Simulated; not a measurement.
# AuTmIn, r2SCAN with spin-orbit coupling: a self-consistent calculation at fixed positions

Program: an electronic-structure code (development build), plane waves with its own PAW datasets. The cell is a crystal's, with a point defect. It was generated, and needn't be a real material.

## Input

Lengths are in Å, energies in eV and positions fractional. Keys for the starting density, mixing and convergence are left out.

```yaml
crystal:
  lattice:
    - [0.017086, 3.342228, 3.67124]
    - [3.446345, 0.126723, 3.561603]
    - [3.593875, 3.380121, -0.020807]
  atoms:
    - { symbol: Au, position: [0.738258, 0.76649, 0.75099] }
    - { symbol: Tm, position: [0.482269, 0.491396, 0.529889], spin: 2, spin_axis: [0.00344, 0.67319, 0.73946] }
    - { symbol: In, position: [0.986391, 0.041458, 0.006948] }
kpoints:
  mp_grid: { grid: [5, 5, 5], shift: [0.0, 0.0, 0.0] }
magnetization:
  noncollinear: true
  spin_orbit: true
scf:
  occupations: { method: methfessel_paxton, width: 0.0497 }
hamiltonian:
  pseudopotentials: { kind: paw_fr }
  xc: r2scan
basis:
  ecutwfc: 500
```

## Result

- Free energy: -31642.6533 eV per cell, -10547.5511 eV per atom (its zero depends on the PAW datasets)
- Energy extrapolated to zero smearing: -31642.6532 eV per cell
- Valence electrons: 55
- k-points at the start of the run: 125
- Spin: spinor wavefunctions
- Total spin moment of the cell: about (0.0, 1.0, 1.1) μB

Electrons near each atom are the smooth valence density's integral over a sphere (radii in Å: Au 1.40, Tm 1.40, In 1.40). The spheres may overlap, only waves up to 11 Å⁻¹ are summed, and the values aren't ionic charges. The spin moments are the program's own, under a smooth weight round each atom that overlaps its neighbours', so an atom can show some of a neighbour's spin and they needn't add up to the total.

| Atom | Electrons | Spin moment (x, y, z), μB |
|---|---|---|
| Au 1 | 17.94 | 0.00, 0.00, 0.00 |
| Tm 2 | 20.70 | 0.00, 0.98, 1.08 |
| In 3 | 11.42 | 0.00, 0.00, 0.00 |

Long-wave Fourier components of the smooth valence density, as the integral over the cell of the density times exp(-iG·r), in electrons:

| h k l | d, Å | Re | Im |
|---|---|---|---|
| 0 0 1 | 4.085 | -8.30 | 17.5 |
| 1 1 1 | 4.061 | -9.42 | -16.1 |
| 1 0 0 | 4.019 | -9.62 | 13.2 |
| 0 1 0 | 3.859 | -7.37 | 10.7 |
| 1 1 0 | 3.624 | 12.1 | 1.74 |
| 0 1 1 | 3.507 | 11.8 | -3.36 |
| 1 0 1 | 3.294 | 11.9 | -1.78 |
| 1 0 -1 | 2.569 | 29.9 | 5.82 |
| 1 2 1 | 2.474 | 28.8 | -3.76 |
| 2 1 1 | 2.471 | 29.4 | 0.78 |
| 1 1 2 | 2.462 | 28.9 | -4.88 |
| 0 1 -1 | 2.405 | 28.2 | 1.05 |
| 1 -1 0 | 2.344 | 27.5 | 4.32 |
| 2 1 0 | 2.187 | -6.48 | -11.9 |

A later search on this cell and these settings reached a lower state, so the state above isn't the ground state. An open f shell has many self-consistent states, and a run often ends in a higher one.
